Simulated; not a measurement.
# In2N2Ho5Zr, a composed functional: a self-consistent calculation at fixed positions

Program: an electronic-structure code (development build), plane waves with its own PAW datasets. The cell is a crystal's, with a point defect. It was generated, and needn't be a real material.

## Input

Lengths are in Å, energies in eV and positions fractional. Keys for the starting density, mixing and convergence are left out.

```yaml
crystal:
  lattice:
    - [9.373805, 0.002243, 0.104424]
    - [0.001122, 4.665949, 0.045894]
    - [0.052212, 0.045894, 4.647444]
  atoms:
    - { symbol: In, position: [0.010049, 0.003775, 0.022241] }
    - { symbol: In, position: [0.478055, 0.987896, 0.00201] }
    - { symbol: "N", position: [0.255902, 0.491487, 0.563408] }
    - { symbol: "N", position: [0.738376, 0.531311, 0.513873] }
    - { symbol: Ho, position: [0.258061, 0.527836, 0.0544] }
    - { symbol: Ho, position: [0.765603, 0.476967, 0.996263] }
    - { symbol: Ho, position: [0.005108, 0.471312, 0.543769] }
    - { symbol: Ho, position: [0.481585, 0.529412, 0.498891] }
    - { symbol: Zr, position: [0.246988, 0.000505, 0.469265] }
    - { symbol: Ho, position: [0.758449, 0.008055, 0.491628] }
kpoints:
  mp_grid: { grid: [2, 4, 4], shift: [0.5, 0.0, 0.0] }
magnetization:
  spin_polarized: false
scf:
  occupations: { method: fermi_dirac }
  lower_state_search: "off"
hamiltonian:
  pseudopotentials: { kind: paw }
  xc:
    exchange: { pbe: { weight: 1.0, kappa: 1.05, mu: 0.1414 } }
    correlation: pbesol
basis:
  ecutwfc: 420
```

## Result

- Free energy: -72156.2010 eV per cell, -7215.6201 eV per atom (its zero depends on the PAW datasets)
- Energy extrapolated to zero smearing: -72154.6387 eV per cell
- Valence electrons: 153
- k-points at the start of the run: 16
- Spin: not polarised

Electrons near each atom are the smooth valence density's integral over a sphere (radii in Å: In 1.40, N 1.02, Ho 1.40, Zr 1.40). The spheres may overlap, only waves up to 11 Å⁻¹ are summed, and the values aren't ionic charges.

| Atom | Electrons |
|---|---|
| In 1 | 11.65 |
| In 2 | 11.63 |
| N 3 | 4.94 |
| N 4 | 4.86 |
| Ho 5 | 19.23 |
| Ho 6 | 19.12 |
| Ho 7 | 19.13 |
| Ho 8 | 19.22 |
| Zr 9 | 10.08 |
| Ho 10 | 19.13 |

Long-wave Fourier components of the smooth valence density, as its integral over the cell times exp(-iG·r), in electrons:

| h k l | d, Å | Re | Im |
|---|---|---|---|
| 1 0 0 | 9.372 | 1.88 | 3.33 |
| 2 0 0 | 4.686 | -14.4 | 10.6 |
| 0 1 0 | 4.665 | -29.8 | 0.88 |
| 0 0 1 | 4.646 | -13.9 | -2.88 |
| 1 0 1 | 4.200 | -4.58 | -3.89 |
| 1 1 0 | 4.177 | 6.00 | 1.34 |
| 1 -1 0 | 4.176 | -4.58 | 16.1 |
| 1 0 -1 | 4.126 | 6.04 | -10.8 |
| 2 0 1 | 3.337 | -11.2 | 9.36 |
| 0 1 1 | 3.325 | 4.41 | -3.62 |
| 2 1 0 | 3.306 | 2.07 | -3.68 |
| 2 -1 0 | 3.306 | 3.34 | -4.00 |
| 2 0 -1 | 3.263 | -12.4 | -5.31 |
| 0 1 -1 | 3.260 | 1.20 | 5.05 |

This state isn't known to be the ground state.
